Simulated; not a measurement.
# O6B2Tl6, PBE: a self-consistent calculation at fixed positions

Program: an electronic-structure code (development build), plane waves with its own PAW datasets. The cell is a slab in vacuum. It was generated, and needn't be a real material.

## Input

Lengths are in Å, energies in eV and positions fractional. Keys for the starting density, mixing and convergence are left out.

```yaml
crystal:
  lattice:
    - [9.243224, 0.0, 0.0]
    - [-4.333695, -8.504573, 0.0]
    - [0.0, 0.0, 21.87661578]
  atoms:
    - { symbol: O, position: [0.143192, 0.569334, 0.43077764] }
    - { symbol: O, position: [0.525245, 0.329623, 0.47903451] }
    - { symbol: O, position: [0.377982, 0.776403, 0.47481206] }
    - { symbol: O, position: [0.801001, 0.340138, 0.48671767] }
    - { symbol: O, position: [0.435926, 0.57269, 0.43306902] }
    - { symbol: O, position: [0.580359, 0.120993, 0.43663259] }
    - { symbol: B, position: [0.315369, 0.644787, 0.44342388] }
    - { symbol: B, position: [0.632849, 0.271342, 0.46600462] }
    - { symbol: Tl, position: [0.250622, 0.110283, 0.54775867] }
    - { symbol: Tl, position: [0.177964, 0.732392, 0.56922236] }
    - { symbol: Tl, position: [0.928906, 0.612576, 0.44392986] }
    - { symbol: Tl, position: [0.558457, 0.560622, 0.52318736] }
    - { symbol: Tl, position: [0.62277, 0.93723, 0.50272508] }
    - { symbol: Tl, position: [0.000247, 0.265461, 0.46624149] }
kpoints:
  mp_grid: { grid: [3, 2, 1], shift: [0.0, 0.0, 0.0] }
magnetization:
  spin_polarized: false
scf:
  occupations: { method: fermi_dirac }
hamiltonian:
  pseudopotentials: { kind: paw }
  xc: pbe
basis:
  ecutwfc: 420
efield:
  axis: 3
  dipole_correction: true
```

## Result

- Free energy: -72379.1967 eV per cell, -5169.9426 eV per atom (its zero depends on the PAW datasets)
- Energy extrapolated to zero smearing: -72379.1317 eV per cell
- Valence electrons: 120
- k-points at the start of the run: 4
- Spin: not polarised

Electrons near each atom are the smooth valence density's integral over a sphere (radii in Å: O 0.95, B 1.15, Tl 1.40). The spheres may overlap, only waves up to 11 Å⁻¹ are summed, and the values aren't ionic charges.

| Atom | Electrons |
|---|---|
| O 1 | 5.73 |
| O 2 | 5.76 |
| O 3 | 5.87 |
| O 4 | 5.72 |
| O 5 | 5.58 |
| O 6 | 5.66 |
| B 7 | 4.71 |
| B 8 | 4.78 |
| Tl 9 | 11.09 |
| Tl 10 | 11.12 |
| Tl 11 | 11.21 |
| Tl 12 | 11.23 |
| Tl 13 | 11.24 |
| Tl 14 | 11.15 |

Long-wave Fourier components of the smooth valence density, as its integral over the cell times exp(-iG·r), in electrons:

| h k l | d, Å | Re | Im |
|---|---|---|---|
| 0 0 1 | 21.877 | -114 | -7.27 |
| 0 0 2 | 10.938 | 96.2 | 13.6 |
| 0 1 0 | 8.505 | -15.8 | 5.15 |
| 1 0 0 | 8.236 | -10.3 | -6.67 |
| 1 -1 0 | 8.005 | -20.6 | 1.46 |
| 0 1 1 | 7.927 | 11.8 | 3.91 |
| 0 1 -1 | 7.927 | 17.3 | -11.6 |
| 1 0 1 | 7.707 | 17.0 | 4.14 |
| 1 0 -1 | 7.707 | 4.44 | 5.74 |
| 1 -1 1 | 7.518 | 24.0 | 3.64 |
| 1 -1 -1 | 7.518 | 13.6 | -7.57 |
| 0 0 3 | 7.292 | -71.4 | -18.0 |
| 0 1 2 | 6.714 | -6.04 | -13.6 |
| 0 1 -2 | 6.714 | -15.9 | 14.4 |

This state isn't known to be the ground state.
